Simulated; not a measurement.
# Ge6ZrCo6, PBE: a self-consistent calculation at fixed positions

Program: an electronic-structure code (development build), plane waves with its own PAW datasets. The cell matches entry 1535621 of the Crystallography Open Database, at 0.991 times its volume per atom.

## Input

Lengths are in Å, energies in eV and positions fractional. Keys for the starting density, mixing and convergence are left out.

```yaml
crystal:
  lattice:
    - [2.522733, 4.369497, 0.0]
    - [-2.522733, 4.369497, 0.0]
    - [0.0, 0.0, 7.784035]
  atoms:
    - { symbol: Ge, position: [0.3333, 0.3334, 0.0] }
    - { symbol: Ge, position: [0.6666, 0.6667, 0.0] }
    - { symbol: Ge, position: [0.0, 0.0, 0.3418] }
    - { symbol: Ge, position: [0.0, 0.0, 0.6582] }
    - { symbol: Zr, position: [0.0, 0.0, 0.0] }
    - { symbol: Co, position: [0.5, 0.5, 0.2491] }
    - { symbol: Co, position: [0.5, 0.0, 0.2491] }
    - { symbol: Co, position: [0.0, 0.5, 0.2491] }
    - { symbol: Co, position: [0.0, 0.5, 0.7509] }
    - { symbol: Co, position: [0.5, 0.0, 0.7509] }
    - { symbol: Co, position: [0.5, 0.5, 0.7509] }
    - { symbol: Ge, position: [0.3333, 0.3334, 0.5] }
    - { symbol: Ge, position: [0.6666, 0.6667, 0.5] }
kpoints:
  mp_grid: { grid: [4, 4, 3], shift: [0.0, 0.0, 0.5] }
magnetization:
  spin_polarized: false
scf:
  occupations: { method: gaussian, width: 0.042 }
  lower_state_search: "off"
hamiltonian:
  pseudopotentials: { kind: paw }
  xc: pbe
basis:
  ecutwfc: 420
```

## Result

- Free energy: -60714.7937 eV per cell, -4670.3687 eV per atom (its zero depends on the PAW datasets)
- Energy extrapolated to zero smearing: -60714.7869 eV per cell
- Valence electrons: 198
- k-points at the start of the run: 14
- Spin: not polarised

Electrons near each atom are the smooth valence density's integral over a sphere (radii in Å: Ge 1.40, Zr 1.40, Co 1.39). The spheres may overlap, only waves up to 11 Å⁻¹ are summed, and the values aren't ionic charges.

| Atom | Electrons |
|---|---|
| Ge 1 | 13.48 |
| Ge 2 | 13.48 |
| Ge 3 | 13.17 |
| Ge 4 | 13.17 |
| Zr 5 | 10.18 |
| Co 6 | 17.15 |
| Co 7 | 17.15 |
| Co 8 | 17.15 |
| Co 9 | 17.15 |
| Co 10 | 17.15 |
| Co 11 | 17.15 |
| Ge 12 | 13.36 |
| Ge 13 | 13.36 |

Long-wave Fourier components of the smooth valence density, as its integral over the cell times exp(-iG·r), in electrons:

| h k l | d, Å | Re | Im |
|---|---|---|---|
| 0 0 1 | 7.784 | -3.08 | 0.00 |
| 0 1 0 | 4.370 | -20.9 | 0.01 |
| 1 0 0 | 4.370 | -20.9 | -0.01 |
| 1 1 0 | 4.370 | -20.9 | 0.00 |
| 0 0 2 | 3.892 | -42.1 | 0.00 |
| 0 1 1 | 3.810 | -4.54 | 0.00 |
| 0 1 -1 | 3.810 | -4.54 | 0.00 |
| 1 0 1 | 3.810 | -4.54 | 0.00 |
| 1 0 -1 | 3.810 | -4.54 | 0.00 |
| 1 1 1 | 3.810 | -4.54 | 0.00 |
| 1 1 -1 | 3.810 | -4.54 | 0.00 |
| 0 1 2 | 2.906 | 3.83 | 0.01 |
| 0 1 -2 | 2.906 | 3.83 | 0.01 |
| 1 0 2 | 2.906 | 3.83 | -0.01 |

This state isn't known to be the ground state.
